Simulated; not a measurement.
# O6HfNa2H6, a composed functional: a self-consistent calculation at fixed positions

Program: an electronic-structure code (development build), plane waves with its own PAW datasets. The cell is a known structure type with other elements put in, at an estimated volume, with no exact symmetry. It was generated, and needn't be a real material.

## Input

Lengths are in Å, energies in eV and positions fractional. Keys for the starting density, mixing and convergence are left out.

```yaml
crystal:
  lattice:
    - [3.02560153, 1.73842338, 4.31683337]
    - [-3.23511531, 1.45716104, 4.55250194]
    - [-0.34833759, -3.5753788, 4.57361911]
  atoms:
    - { symbol: O, position: [0.594339, 0.863044, 0.284709] }
    - { symbol: O, position: [0.286671, 0.594462, 0.870302] }
    - { symbol: O, position: [0.87062, 0.283175, 0.58552] }
    - { symbol: O, position: [0.426972, 0.137414, 0.699203] }
    - { symbol: O, position: [0.712116, 0.407022, 0.134336] }
    - { symbol: O, position: [0.146064, 0.704871, 0.41575] }
    - { symbol: Hf, position: [0.494495, 0.511723, 0.487397] }
    - { symbol: Na, position: [0.831554, 0.837024, 0.814236] }
    - { symbol: Na, position: [0.170571, 0.179312, 0.157711] }
    - { symbol: H, position: [0.64198, 0.942701, 0.364616] }
    - { symbol: H, position: [0.375426, 0.646891, 0.948935] }
    - { symbol: H, position: [0.936378, 0.373532, 0.638403] }
    - { symbol: H, position: [0.358368, 0.058104, 0.640639] }
    - { symbol: H, position: [0.640017, 0.360887, 0.065193] }
    - { symbol: H, position: [0.055217, 0.618239, 0.375994] }
kpoints:
  mp_grid: { grid: [4, 4, 4], shift: [0.0, 0.5, 0.0] }
magnetization:
  spin_polarized: false
scf:
  occupations: { method: fermi_dirac, width: 0.0568 }
  lower_state_search: "off"
hamiltonian:
  pseudopotentials: { kind: paw }
  xc: { exchange: r2scan, correlation: pbesol }
basis:
  ecutwfc: 500
```

## Result

- Free energy: -22251.6678 eV per cell, -1483.4445 eV per atom (its zero depends on the PAW datasets)
- Energy extrapolated to zero smearing: -22251.6678 eV per cell
- Valence electrons: 86
- k-points at the start of the run: 32
- Spin: not polarised

Electrons near each atom are the smooth valence density's integral over a sphere (radii in Å: O 0.95, Hf 1.40, Na 1.40, H 0.66). The spheres may overlap, only waves up to 11 Å⁻¹ are summed, and the values aren't ionic charges.

| Atom | Electrons |
|---|---|
| O 1 | 6.00 |
| O 2 | 5.87 |
| O 3 | 5.94 |
| O 4 | 6.01 |
| O 5 | 6.03 |
| O 6 | 5.99 |
| Hf 7 | 24.59 |
| Na 8 | 8.37 |
| Na 9 | 8.34 |
| H 10 | 1.10 |
| H 11 | 1.02 |
| H 12 | 1.13 |
| H 13 | 1.16 |
| H 14 | 1.47 |
| H 15 | 1.03 |

Long-wave Fourier components of the smooth valence density, as its integral over the cell times exp(-iG·r), in electrons:

| h k l | d, Å | Re | Im |
|---|---|---|---|
| 1 0 0 | 4.966 | -19.6 | -0.44 |
| 0 0 1 | 4.891 | -19.7 | -1.24 |
| 0 1 0 | 4.853 | -19.4 | 1.06 |
| 0 1 1 | 4.487 | 15.5 | 0.70 |
| 1 1 1 | 4.467 | -34.0 | -1.37 |
| 1 0 1 | 4.003 | 15.2 | 2.04 |
| 1 1 0 | 3.989 | 15.7 | 0.12 |
| 1 0 -1 | 3.127 | 17.5 | -1.88 |
| 1 -1 0 | 3.113 | 16.3 | 3.34 |
| 0 1 -1 | 2.901 | 16.6 | -4.17 |
| 1 1 2 | 2.875 | 9.29 | 1.87 |
| 1 2 1 | 2.854 | 7.61 | 0.03 |
| 1 -1 -1 | 2.770 | -5.05 | -0.51 |
| 2 1 1 | 2.756 | 8.05 | 1.99 |

This state isn't known to be the ground state.
